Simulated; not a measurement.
# Hf2Co4, RPBE with spin-orbit coupling: a self-consistent calculation at fixed positions

Program: an electronic-structure code (development build), plane waves with its own PAW datasets. The cell is a known structure type with other elements put in, then strained and with its atoms displaced. It was generated, and needn't be a real material.

## Input

Lengths are in Å, energies in eV and positions fractional. Keys for the starting density, mixing and convergence are left out.

```yaml
crystal:
  lattice:
    - [-0.018199, 3.47715, 3.469235]
    - [3.501609, -0.040397, 3.491433]
    - [3.495958, 3.493697, -0.034746]
  atoms:
    - { symbol: Hf, position: [0.99422, 0.070495, 0.973683] }
    - { symbol: Hf, position: [0.305098, 0.25397, 0.234509] }
    - { symbol: Co, position: [0.610191, 0.645022, 0.679795] }
    - { symbol: Co, position: [0.14367, 0.625723, 0.557564] }
    - { symbol: Co, position: [0.56094, 0.657296, 0.125304] }
    - { symbol: Co, position: [0.628945, 0.106779, 0.647573] }
kpoints:
  mp_grid: { grid: [5, 5, 5], shift: [0.0, 0.5, 0.5] }
magnetization:
  noncollinear: true
  spin_orbit: true
scf:
  occupations: { method: fermi_dirac }
hamiltonian:
  pseudopotentials: { kind: paw_fr }
  xc: rpbe
basis:
  ecutwfc: 420
```

## Result

- Free energy: -52030.0861 eV per cell, -8671.6810 eV per atom (its zero depends on the PAW datasets)
- Energy extrapolated to zero smearing: -52029.9327 eV per cell
- Valence electrons: 120
- k-points at the start of the run: 63
- Spin: spinor wavefunctions, with every site's spin moment under 0.01 μB

Electrons near each atom are the smooth valence density's integral over a sphere (radii in Å: Hf 1.40, Co 1.39). The spheres may overlap, only waves up to 11 Å⁻¹ are summed, and the values aren't ionic charges.

| Atom | Electrons |
|---|---|
| Hf 1 | 24.10 |
| Hf 2 | 24.15 |
| Co 3 | 17.16 |
| Co 4 | 17.10 |
| Co 5 | 17.32 |
| Co 6 | 16.98 |

Long-wave Fourier components of the smooth valence density, as its integral over the cell times exp(-iG·r), in electrons:

| h k l | d, Å | Re | Im |
|---|---|---|---|
| 0 1 0 | 4.072 | 2.47 | -4.77 |
| 0 0 1 | 4.063 | 4.19 | 2.34 |
| 1 0 0 | 4.038 | -11.8 | -4.88 |
| 1 1 1 | 4.010 | 13.3 | -13.7 |
| 0 1 1 | 3.508 | 1.85 | -4.26 |
| 1 0 1 | 3.505 | -14.9 | 7.44 |
| 1 1 0 | 3.497 | 2.44 | -0.48 |
| 0 1 -1 | 2.496 | 26.7 | -13.3 |
| 1 -1 0 | 2.488 | 25.5 | 13.9 |
| 1 0 -1 | 2.481 | 29.8 | -0.92 |
| 1 2 1 | 2.472 | 26.8 | -5.96 |
| 1 1 2 | 2.471 | 29.6 | 6.76 |
| 2 1 1 | 2.456 | 25.3 | -5.17 |
| 1 -1 1 | 2.126 | 25.0 | -12.2 |

A later search on this cell and these settings reached a state 17 meV per atom lower, so the state above isn't the ground state.
